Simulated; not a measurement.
# HgAgI4, RPBE: a self-consistent calculation at fixed positions

Program: an electronic-structure code (development build), plane waves with its own PAW datasets. The cell is a crystal's, with a point defect. It was generated, and needn't be a real material.

## Input

Lengths are in Å, energies in eV and positions fractional. Keys for the starting density, mixing and convergence are left out.

```yaml
crystal:
  lattice:
    - [-0.047629, 6.357594, -0.04396]
    - [6.251039, -0.047629, 0.012765]
    - [3.088941, 3.19894, -6.395387]
  atoms:
    - { symbol: Hg, position: [0.056741, 0.038213, 0.940284] }
    - { symbol: Ag, position: [0.56516, 0.463132, 0.999065] }
    - { symbol: I, position: [0.362281, 0.471887, 0.740381] }
    - { symbol: I, position: [0.56406, 0.136402, 0.257672] }
    - { symbol: I, position: [0.886681, 0.870528, 0.731608] }
    - { symbol: I, position: [0.147663, 0.616721, 0.305504] }
kpoints:
  mp_grid: { grid: [3, 3, 3], shift: [0.0, 0.0, 0.0] }
magnetization:
  spin_polarized: false
scf:
  occupations: { method: gaussian, width: 0.0277 }
  lower_state_search: "off"
hamiltonian:
  pseudopotentials: { kind: paw }
  xc: rpbe
total_charge: -2
basis:
  ecutwfc: 420
```

## Result

- Free energy: -51503.0241 eV per cell, -8583.8374 eV per atom (its zero depends on the PAW datasets)
- Energy extrapolated to zero smearing: -51503.0235 eV per cell
- Valence electrons: 109
- k-points at the start of the run: 14
- Spin: not polarised

Electrons near each atom are the smooth valence density's integral over a sphere (radii in Å: Hg 1.40, Ag 1.40, I 1.40). The spheres may overlap, only waves up to 11 Å⁻¹ are summed, and the values aren't ionic charges.

| Atom | Electrons |
|---|---|
| Hg 1 | 18.66 |
| Ag 2 | 18.47 |
| I 3 | 15.23 |
| I 4 | 15.46 |
| I 5 | 15.24 |
| I 6 | 15.19 |

Long-wave Fourier components of the smooth valence density, as its integral over the cell times exp(-iG·r), in electrons:

| h k l | d, Å | Re | Im |
|---|---|---|---|
| 0 0 1 | 6.379 | 25.2 | 7.24 |
| 1 0 1 | 5.721 | -4.81 | 16.8 |
| 1 0 0 | 5.659 | -2.17 | -6.87 |
| 0 1 0 | 5.622 | -5.11 | -1.20 |
| 0 1 1 | 5.604 | -5.85 | -9.11 |
| 1 -1 0 | 4.491 | 26.7 | -7.41 |
| 1 1 1 | 4.424 | 30.5 | -3.30 |
| 1 -1 1 | 3.694 | 18.8 | 36.9 |
| 1 -1 -1 | 3.651 | 35.9 | -58.4 |
| 1 1 2 | 3.647 | 19.9 | -42.4 |
| 1 1 0 | 3.624 | 29.8 | 34.2 |
| 1 0 2 | 3.557 | 10.5 | 17.2 |
| 0 1 -1 | 3.522 | 7.95 | -11.4 |
| 1 0 -1 | 3.512 | -1.82 | -6.45 |

This state isn't known to be the ground state.
